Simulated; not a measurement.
# KRh2P2, r2SCAN: a self-consistent calculation at fixed positions

Program: an electronic-structure code (development build), plane waves with its own PAW datasets. The cell is a crystal's, with a point defect. It was generated, and needn't be a real material.

## Input

Lengths are in Å, energies in eV and positions fractional. Keys for the starting density, mixing and convergence are left out.

```yaml
crystal:
  lattice:
    - [0.084953, 3.908401, 0.006764]
    - [3.958722, 0.084953, -0.033612]
    - [2.078028, 1.985369, -6.391257]
  atoms:
    - { symbol: K, position: [0.002419, 0.009136, 0.004391] }
    - { symbol: Rh, position: [0.750772, 0.253194, 0.49474] }
    - { symbol: P, position: [0.249213, 0.757242, 0.506064] }
    - { symbol: P, position: [0.383519, 0.351629, 0.274947] }
    - { symbol: Rh, position: [0.636673, 0.647847, 0.724309] }
kpoints:
  mp_grid: { grid: [5, 5, 3], shift: [0.0, 0.5, 0.5] }
magnetization:
  spin_polarized: false
scf:
  occupations: { method: cold, width: 0.0774 }
  lower_state_search: "off"
hamiltonian:
  pseudopotentials: { kind: paw }
  xc: r2scan
basis:
  ecutwfc: 500
```

## Result

- Free energy: -15890.9328 eV per cell, -3178.1866 eV per atom (its zero depends on the PAW datasets)
- Energy extrapolated to zero smearing: -15890.9335 eV per cell
- Valence electrons: 53
- k-points at the start of the run: 38
- Spin: not polarised

Electrons near each atom are the smooth valence density's integral over a sphere (radii in Å: K 1.40, Rh 1.40, P 1.39). The spheres may overlap, only waves up to 11 Å⁻¹ are summed, and the values aren't ionic charges.

| Atom | Electrons |
|---|---|
| K 1 | 7.89 |
| Rh 2 | 16.48 |
| P 3 | 4.67 |
| P 4 | 4.59 |
| Rh 5 | 16.44 |

Long-wave Fourier components of the smooth valence density, as its integral over the cell times exp(-iG·r), in electrons:

| h k l | d, Å | Re | Im |
|---|---|---|---|
| 0 0 1 | 6.377 | -14.6 | 10.6 |
| 0 1 1 | 3.797 | -4.98 | 2.31 |
| 0 1 0 | 3.760 | -3.21 | -2.36 |
| 1 0 0 | 3.739 | -4.03 | 17.7 |
| 1 0 1 | 3.730 | -3.00 | -17.7 |
| 0 0 2 | 3.188 | 5.77 | -2.72 |
| 0 1 2 | 2.921 | 15.6 | -14.3 |
| 1 0 -1 | 2.882 | 14.4 | -4.31 |
| 0 1 -1 | 2.871 | 16.0 | 12.6 |
| 1 0 2 | 2.870 | 14.3 | 3.81 |
| 1 1 1 | 2.841 | 4.78 | -1.12 |
| 1 -1 0 | 2.721 | 4.53 | 0.38 |
| 1 1 2 | 2.605 | 13.6 | 7.94 |
| 1 1 0 | 2.586 | 12.6 | -8.55 |

This state isn't known to be the ground state.
